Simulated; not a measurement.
# Sb2Tl2Ca, PBEsol: a self-consistent calculation at fixed positions

Program: an electronic-structure code (development build), plane waves with its own PAW datasets. The cell is a crystal's, with a point defect. It was generated, and needn't be a real material.

## Input

Lengths are in Å, energies in eV and positions fractional. Keys for the starting density, mixing and convergence are left out.

```yaml
crystal:
  lattice:
    - [4.934253, 0.030032, 0.020204]
    - [-2.441119, 4.303294, 0.034616]
    - [0.033956, 0.086785, 8.24841]
  atoms:
    - { symbol: Sb, position: [0.329891, 0.643251, 0.658576] }
    - { symbol: Tl, position: [0.713001, 0.311296, 0.401195] }
    - { symbol: Ca, position: [0.951381, 0.984013, 0.004591] }
    - { symbol: Tl, position: [0.355565, 0.751363, 0.268751] }
    - { symbol: Sb, position: [0.625668, 0.296464, 0.736794] }
kpoints:
  mp_grid: { grid: [4, 4, 3], shift: [0.0, 0.0, 0.0] }
magnetization:
  spin_polarized: false
scf:
  occupations: { method: fermi_dirac }
  lower_state_search: "off"
hamiltonian:
  pseudopotentials: { kind: paw }
  xc: pbesol
basis:
  ecutwfc: 420
```

## Result

- Free energy: -37200.6387 eV per cell, -7440.1277 eV per atom (its zero depends on the PAW datasets)
- Energy extrapolated to zero smearing: -37200.5943 eV per cell
- Valence electrons: 66
- k-points at the start of the run: 26
- Spin: not polarised

Electrons near each atom are the smooth valence density's integral over a sphere (radii in Å: Sb 1.40, Tl 1.40, Ca 1.40). The spheres may overlap, only waves up to 11 Å⁻¹ are summed, and the values aren't ionic charges.

| Atom | Electrons |
|---|---|
| Sb 1 | 13.06 |
| Tl 2 | 11.37 |
| Ca 3 | 8.26 |
| Tl 4 | 11.35 |
| Sb 5 | 13.16 |

Long-wave Fourier components of the smooth valence density, as its integral over the cell times exp(-iG·r), in electrons:

| h k l | d, Å | Re | Im |
|---|---|---|---|
| 0 0 1 | 8.247 | -10.7 | 6.42 |
| 0 1 0 | 4.317 | -6.71 | -0.56 |
| 1 0 0 | 4.306 | -14.6 | 1.98 |
| 1 -1 0 | 4.262 | -17.8 | 2.16 |
| 0 0 2 | 4.123 | -14.5 | -1.51 |
| 0 1 1 | 3.858 | 20.1 | -4.45 |
| 1 0 1 | 3.845 | 10.3 | -5.08 |
| 0 1 -1 | 3.793 | 5.76 | 9.33 |
| 1 -1 -1 | 3.791 | 12.0 | -1.92 |
| 1 0 -1 | 3.790 | 13.2 | 5.80 |
| 1 -1 1 | 3.781 | 18.8 | 2.41 |
| 0 1 2 | 3.013 | 18.9 | 0.02 |
| 1 0 2 | 3.004 | 5.74 | 8.22 |
| 1 -1 -2 | 2.968 | 5.39 | 3.17 |

This state isn't known to be the ground state.
